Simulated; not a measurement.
# Zn2N2O6, LC-ωPBE: a self-consistent calculation at fixed positions

Program: an electronic-structure code (development build), plane waves with its own PAW datasets. The cell is a known structure type with other elements put in, at an estimated volume. It was generated, and needn't be a real material.

## Input

Lengths are in Å, energies in eV and positions fractional. Keys for the starting density, mixing and convergence are left out.

```yaml
crystal:
  lattice:
    - [4.665789, 0.0, 0.0]
    - [-2.332895, 4.040699, 0.0]
    - [-2.332895, 1.3469, 5.022312]
  atoms:
    - { symbol: Zn, position: [0.0, 0.0, 0.0] }
    - { symbol: Zn, position: [0.5, 0.5, 0.5] }
    - { symbol: "N", position: [0.25, 0.75, 0.75] }
    - { symbol: "N", position: [0.75, 0.25, 0.25] }
    - { symbol: O, position: [0.5264, 0.75, 0.75] }
    - { symbol: O, position: [0.25, 0.0264, 0.75] }
    - { symbol: O, position: [0.9736, 0.4736, 0.75] }
    - { symbol: O, position: [0.4736, 0.25, 0.25] }
    - { symbol: O, position: [0.75, 0.9736, 0.25] }
    - { symbol: O, position: [0.0264, 0.5264, 0.25] }
kpoints:
  mp_grid: { grid: [3, 3, 2], shift: [0, 0, 0] }
magnetization:
  spin_polarized: false
scf:
  occupations: { method: gaussian, width: 0.1617 }
hamiltonian:
  pseudopotentials: { kind: paw }
  xc: lc_wpbe
basis:
  ecutwfc: 420
```

## Result

The hybrid ran on the mesh above. Its free energy and density were then corrected to a 5×5×4 mesh, by adding the change that a PBE run showed between the two meshes.

- Free energy: -10805.1712 eV per cell, -1080.5171 eV per atom (its zero depends on the PAW datasets)
- Valence electrons: 70
- k-points at the start of the run: 8
- Spin: not polarised

Electrons near each atom are the smooth valence density's integral over a sphere (radii in Å: Zn 1.40, N 1.02, O 0.95). The spheres may overlap, only waves up to 11 Å⁻¹ are summed, and the values aren't ionic charges.

| Atom | Electrons |
|---|---|
| Zn 1 | 11.37 |
| Zn 2 | 11.37 |
| N 3 | 6.45 |
| N 4 | 6.45 |
| O 5 | 5.99 |
| O 6 | 5.99 |
| O 7 | 5.99 |
| O 8 | 5.99 |
| O 9 | 5.99 |
| O 10 | 5.99 |

Long-wave Fourier components of the smooth valence density, as its integral over the cell times exp(-iG·r), in electrons:

| h k l | d, Å | Re | Im |
|---|---|---|---|
| 0 1 1 | 3.561 | 4.93 | 0.00 |
| 1 0 -1 | 3.561 | 4.93 | 0.00 |
| 1 -1 0 | 3.561 | 4.92 | 0.00 |
| 1 -1 -2 | 2.755 | 27.0 | 0.00 |
| 1 0 1 | 2.755 | 27.0 | 0.00 |
| 0 1 -1 | 2.755 | 27.0 | 0.00 |
| 0 0 2 | 2.511 | -12.7 | 0.00 |
| 1 -2 -1 | 2.333 | 9.91 | 0.00 |
| 2 -1 -1 | 2.333 | 9.91 | 0.00 |
| 1 1 0 | 2.333 | 9.91 | 0.00 |
| 1 1 1 | 2.116 | 15.0 | 0.00 |
| 1 -2 -2 | 2.116 | -15.0 | 0.00 |
| 2 -1 0 | 2.116 | -15.0 | 0.00 |
| 2 -1 -2 | 2.116 | 15.0 | 0.00 |

This state isn't known to be the ground state.
